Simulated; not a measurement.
# Al4Eu2, PBE: a self-consistent calculation at fixed positions

Program: an electronic-structure code (development build), plane waves with its own PAW datasets. The cell is strained, with displaced atoms. It was generated, and needn't be a real material.

## Input

Lengths are in Å, energies in eV and positions fractional. Keys for the starting density, mixing and convergence are left out.

```yaml
crystal:
  lattice:
    - [0.025155, 4.091886, 4.064964]
    - [4.113961, -0.003851, 4.09397]
    - [4.083746, 4.090678, 0.026363]
  atoms:
    - { symbol: Al, position: [0.646388, 0.572365, 0.655159] }
    - { symbol: Al, position: [0.102131, 0.599215, 0.614253] }
    - { symbol: Al, position: [0.605379, 0.667203, 0.109092] }
    - { symbol: Al, position: [0.65129, 0.080549, 0.64528] }
    - { symbol: Eu, position: [0.004019, 0.003599, 0.003866] }
    - { symbol: Eu, position: [0.250683, 0.248062, 0.263465] }
kpoints:
  mp_grid: { grid: [4, 4, 4], shift: [0.5, 0.0, 0.5] }
magnetization:
  spin_polarized: false
scf:
  occupations: { method: fermi_dirac }
  lower_state_search: "off"
hamiltonian:
  pseudopotentials: { kind: paw }
  xc: pbe
basis:
  ecutwfc: 420
```

## Result

- Free energy: -19672.1108 eV per cell, -3278.6851 eV per atom (its zero depends on the PAW datasets)
- Energy extrapolated to zero smearing: -19671.3008 eV per cell
- Valence electrons: 46
- k-points at the start of the run: 32
- Spin: not polarised

Electrons near each atom are the smooth valence density's integral over a sphere (radii in Å: Al 1.40, Eu 1.40). The spheres may overlap, only waves up to 11 Å⁻¹ are summed, and the values aren't ionic charges.

| Atom | Electrons |
|---|---|
| Al 1 | 2.03 |
| Al 2 | 2.05 |
| Al 3 | 2.04 |
| Al 4 | 2.05 |
| Eu 5 | 14.78 |
| Eu 6 | 14.77 |

Long-wave Fourier components of the smooth valence density, as its integral over the cell times exp(-iG·r), in electrons:

| h k l | d, Å | Re | Im |
|---|---|---|---|
| 0 1 0 | 4.738 | 11.1 | -11.1 |
| 1 1 1 | 4.732 | 12.2 | 9.52 |
| 1 0 0 | 4.693 | 11.1 | -10.7 |
| 0 0 1 | 4.691 | 10.1 | -10.6 |
| 1 0 1 | 4.093 | -1.38 | 0.54 |
| 0 1 1 | 4.086 | 0.57 | 0.33 |
| 1 1 0 | 4.066 | -0.48 | -0.70 |
| 1 2 1 | 2.902 | 18.4 | -1.69 |
| 1 -1 0 | 2.894 | 18.4 | 0.02 |
| 1 1 2 | 2.890 | 18.3 | -2.20 |
| 0 1 -1 | 2.886 | 18.4 | 1.15 |
| 2 1 1 | 2.884 | 18.4 | -1.87 |
| 1 0 -1 | 2.863 | 18.3 | 0.69 |
| 0 2 1 | 2.473 | 8.39 | 7.59 |

This state isn't known to be the ground state.
